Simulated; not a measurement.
# B3N6LiTm4, PBEsol: a self-consistent calculation at fixed positions

Program: an electronic-structure code (development build), plane waves with its own PAW datasets. The cell is a known structure type with other elements put in, at an estimated volume. It was generated, and needn't be a real material.

## Input

Lengths are in Å, energies in eV and positions fractional. Keys for the starting density, mixing and convergence are left out.

```yaml
crystal:
  lattice:
    - [-3.529439, 3.529439, 3.529439]
    - [3.529439, -3.529439, 3.529439]
    - [3.529439, 3.529439, -3.529439]
  atoms:
    - { symbol: B, position: [0.0, 0.5, 0.5] }
    - { symbol: B, position: [0.5, 0.0, 0.5] }
    - { symbol: B, position: [0.5, 0.5, 0.0] }
    - { symbol: "N", position: [0.0, 0.3179, 0.3179] }
    - { symbol: "N", position: [0.3179, 0.0, 0.3179] }
    - { symbol: "N", position: [0.0, 0.6821, 0.6821] }
    - { symbol: "N", position: [0.6821, 0.0, 0.6821] }
    - { symbol: "N", position: [0.3179, 0.3179, 0.0] }
    - { symbol: "N", position: [0.6821, 0.6821, 0.0] }
    - { symbol: Li, position: [0.0, 0.0, 0.0] }
    - { symbol: Tm, position: [0.5, 0.5, 0.5] }
    - { symbol: Tm, position: [0.5, 0.0, 0.0] }
    - { symbol: Tm, position: [0.0, 0.0, 0.5] }
    - { symbol: Tm, position: [0.0, 0.5, 0.0] }
kpoints:
  mp_grid: { grid: [4, 4, 4], shift: [0.5, 0.5, 0.5] }
magnetization:
  spin_polarized: false
scf:
  occupations: { method: fermi_dirac, width: 0.0128 }
  lower_state_search: "off"
hamiltonian:
  pseudopotentials: { kind: paw }
  xc: pbesol
basis:
  ecutwfc: 420
```

## Result

- Free energy: -54128.3632 eV per cell, -3866.3117 eV per atom (its zero depends on the PAW datasets)
- Energy extrapolated to zero smearing: -54128.3277 eV per cell
- Valence electrons: 134
- k-points at the start of the run: 6
- Spin: not polarised

Electrons near each atom are the smooth valence density's integral over a sphere (radii in Å: B 1.15, N 1.02, Li 1.40, Tm 1.40). The spheres may overlap, only waves up to 11 Å⁻¹ are summed, and the values aren't ionic charges.

| Atom | Electrons |
|---|---|
| B 1 | 4.83 |
| B 2 | 4.83 |
| B 3 | 4.83 |
| N 4 | 5.17 |
| N 5 | 5.17 |
| N 6 | 5.17 |
| N 7 | 5.17 |
| N 8 | 5.17 |
| N 9 | 5.17 |
| Li 10 | 3.23 |
| Tm 11 | 21.02 |
| Tm 12 | 21.02 |
| Tm 13 | 21.02 |
| Tm 14 | 21.02 |

Long-wave Fourier components of the smooth valence density, as its integral over the cell times exp(-iG·r), in electrons:

| h k l | d, Å | Re | Im |
|---|---|---|---|
| 0 0 1 | 4.991 | 1.85 | 0.00 |
| 0 1 0 | 4.991 | 1.85 | 0.00 |
| 0 1 -1 | 4.991 | 1.85 | 0.00 |
| 1 0 0 | 4.991 | 1.85 | 0.00 |
| 1 0 -1 | 4.991 | 1.85 | 0.00 |
| 1 -1 0 | 4.991 | 1.85 | 0.00 |
| 1 1 -1 | 3.529 | -51.5 | 0.00 |
| 1 -1 1 | 3.529 | -51.5 | 0.00 |
| 1 -1 -1 | 3.529 | -51.5 | 0.00 |
| 0 1 1 | 2.882 | -9.54 | 0.00 |
| 0 1 -2 | 2.882 | -9.54 | 0.00 |
| 0 2 -1 | 2.882 | -9.54 | 0.00 |
| 1 0 1 | 2.882 | -9.54 | 0.00 |
| 1 0 -2 | 2.882 | -9.54 | 0.00 |

This state isn't known to be the ground state.
